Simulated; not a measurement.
# Lu8Si8Al4, PBE: a self-consistent calculation at fixed positions

Program: an electronic-structure code (development build), plane waves with its own PAW datasets. The cell is a slab in vacuum. It was generated, and needn't be a real material.

## Input

Lengths are in Å, energies in eV and positions fractional. Keys for the starting density, mixing and convergence are left out.

```yaml
crystal:
  lattice:
    - [5.616234, 0.0, 0.0]
    - [1.399319, 5.379687, 0.0]
    - [0.0, 0.0, 21.001398]
  atoms:
    - { symbol: Lu, position: [0.764152, 0.683478, 0.025113] }
    - { symbol: Lu, position: [0.092053, 0.349532, 0.176622] }
    - { symbol: Lu, position: [0.426287, 0.005645, 0.32817] }
    - { symbol: Lu, position: [0.748032, 0.691965, 0.483922] }
    - { symbol: Lu, position: [0.324964, 0.257584, 0.026789] }
    - { symbol: Lu, position: [0.659, 0.925943, 0.176718] }
    - { symbol: Lu, position: [0.002326, 0.617211, 0.325128] }
    - { symbol: Lu, position: [0.316549, 0.254142, 0.485315] }
    - { symbol: Si, position: [0.836833, 0.144578, 0.06406] }
    - { symbol: Si, position: [0.166455, 0.829979, 0.220679] }
    - { symbol: Si, position: [0.522656, 0.502378, 0.372676] }
    - { symbol: Si, position: [0.841836, 0.203101, 0.526837] }
    - { symbol: Si, position: [0.586429, 0.42096, 0.127685] }
    - { symbol: Si, position: [0.922025, 0.107694, 0.285535] }
    - { symbol: Si, position: [0.234194, 0.796884, 0.436131] }
    - { symbol: Si, position: [0.543854, 0.460824, 0.59255] }
    - { symbol: Al, position: [0.218411, 0.780757, 0.100968] }
    - { symbol: Al, position: [0.554469, 0.478925, 0.254441] }
    - { symbol: Al, position: [0.875308, 0.140274, 0.408126] }
    - { symbol: Al, position: [0.220679, 0.803352, 0.56149] }
kpoints:
  mp_grid: { grid: [4, 4, 1], shift: [0.0, 0.0, 0.0] }
magnetization:
  spin_polarized: false
scf:
  occupations: { method: fermi_dirac }
  lower_state_search: "off"
hamiltonian:
  pseudopotentials: { kind: paw }
  xc: pbe
basis:
  ecutwfc: 420
```

## Result

- Free energy: -125101.9911 eV per cell, -6255.0996 eV per atom (its zero depends on the PAW datasets)
- Energy extrapolated to zero smearing: -125101.8154 eV per cell
- Valence electrons: 244
- k-points at the start of the run: 10
- Spin: not polarised

Electrons near each atom are the smooth valence density's integral over a sphere (radii in Å: Lu 1.40, Si 1.40, Al 1.40). The spheres may overlap, only waves up to 11 Å⁻¹ are summed, and the values aren't ionic charges.

| Atom | Electrons |
|---|---|
| Lu 1 | 22.81 |
| Lu 2 | 22.91 |
| Lu 3 | 22.92 |
| Lu 4 | 22.88 |
| Lu 5 | 22.80 |
| Lu 6 | 22.92 |
| Lu 7 | 22.95 |
| Lu 8 | 22.88 |
| Si 9 | 3.50 |
| Si 10 | 3.65 |
| Si 11 | 3.52 |
| Si 12 | 3.38 |
| Si 13 | 3.63 |
| Si 14 | 3.62 |
| Si 15 | 3.53 |
| Si 16 | 3.22 |
| Al 17 | 2.12 |
| Al 18 | 2.17 |
| Al 19 | 2.23 |
| Al 20 | 2.01 |

Long-wave Fourier components of the smooth valence density, as its integral over the cell times exp(-iG·r), in electrons:

| h k l | d, Å | Re | Im |
|---|---|---|---|
| 0 0 1 | 21.001 | -11.5 | -120 |
| 0 0 2 | 10.501 | 40.1 | -11.3 |
| 0 0 3 | 7.000 | -6.12 | -21.0 |
| 1 0 0 | 5.435 | -8.75 | 2.27 |
| 0 1 0 | 5.380 | -6.58 | 1.14 |
| 1 0 1 | 5.262 | 1.78 | 2.02 |
| 1 0 -1 | 5.262 | 6.61 | 15.6 |
| 0 0 4 | 5.250 | 45.1 | -14.6 |
| 0 1 1 | 5.211 | 4.78 | -19.5 |
| 0 1 -1 | 5.211 | -5.27 | -1.18 |
| 1 0 2 | 4.827 | -7.55 | 5.83 |
| 1 0 -2 | 4.827 | -34.3 | 7.71 |
| 0 1 2 | 4.788 | -41.0 | -4.90 |
| 0 1 -2 | 4.788 | -3.75 | -10.6 |

This state isn't known to be the ground state.
